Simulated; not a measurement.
# B2Y, BLYP: a self-consistent calculation at fixed positions

Program: an electronic-structure code (development build), plane waves with its own PAW datasets. The cell is a known structure type with other elements put in, at an estimated volume. It was generated, and needn't be a real material.

## Input

Lengths are in Å, energies in eV and positions fractional. Keys for the starting density, mixing and convergence are left out.

```yaml
crystal:
  lattice:
    - [3.993898, 0.0, 0.0]
    - [-1.996949, 3.45882, 0.0]
    - [0.0, 0.0, 2.86412]
  atoms:
    - { symbol: B, position: [0.3333, 0.6667, 0.4783] }
    - { symbol: B, position: [0.6667, 0.3333, 0.5217] }
    - { symbol: "Y", position: [0.0, 0.0, 0.0] }
kpoints:
  mp_grid: { grid: [5, 5, 6], shift: [0.0, 0.0, 0.0] }
magnetization:
  spin_polarized: false
scf:
  occupations: { method: fermi_dirac }
  lower_state_search: "off"
hamiltonian:
  pseudopotentials: { kind: paw }
  xc: blyp
basis:
  ecutwfc: 420
```

## Result

- Free energy: -4172.0886 eV per cell, -1390.6962 eV per atom (its zero depends on the PAW datasets)
- Energy extrapolated to zero smearing: -4172.0619 eV per cell
- Valence electrons: 17
- k-points at the start of the run: 48
- Spin: not polarised

Electrons near each atom are the smooth valence density's integral over a sphere (radii in Å: B 1.15, Y 1.40). The spheres may overlap, only waves up to 11 Å⁻¹ are summed, and the values aren't ionic charges.

| Atom | Electrons |
|---|---|
| B 1 | 2.50 |
| B 2 | 2.50 |
| Y 3 | 9.20 |

Long-wave Fourier components of the smooth valence density, as its integral over the cell times exp(-iG·r), in electrons:

| h k l | d, Å | Re | Im |
|---|---|---|---|
| 0 1 0 | 3.459 | 4.50 | 0.00 |
| 1 0 0 | 3.459 | 4.50 | 0.00 |
| 1 -1 0 | 3.459 | 4.50 | 0.00 |
| 0 0 1 | 2.864 | 2.57 | 0.00 |
| 0 1 1 | 2.206 | 4.20 | 0.00 |
| 0 1 -1 | 2.206 | 3.83 | 0.00 |
| 1 0 1 | 2.206 | 3.83 | 0.00 |
| 1 0 -1 | 2.206 | 4.20 | 0.00 |
| 1 -1 1 | 2.206 | 4.20 | 0.00 |
| 1 -1 -1 | 2.206 | 3.83 | 0.00 |
| 1 1 0 | 1.997 | 3.71 | 0.00 |
| 1 -2 0 | 1.997 | 3.71 | 0.00 |
| 2 -1 0 | 1.997 | 3.71 | 0.00 |
| 0 2 0 | 1.729 | 1.91 | 0.00 |

This state isn't known to be the ground state.
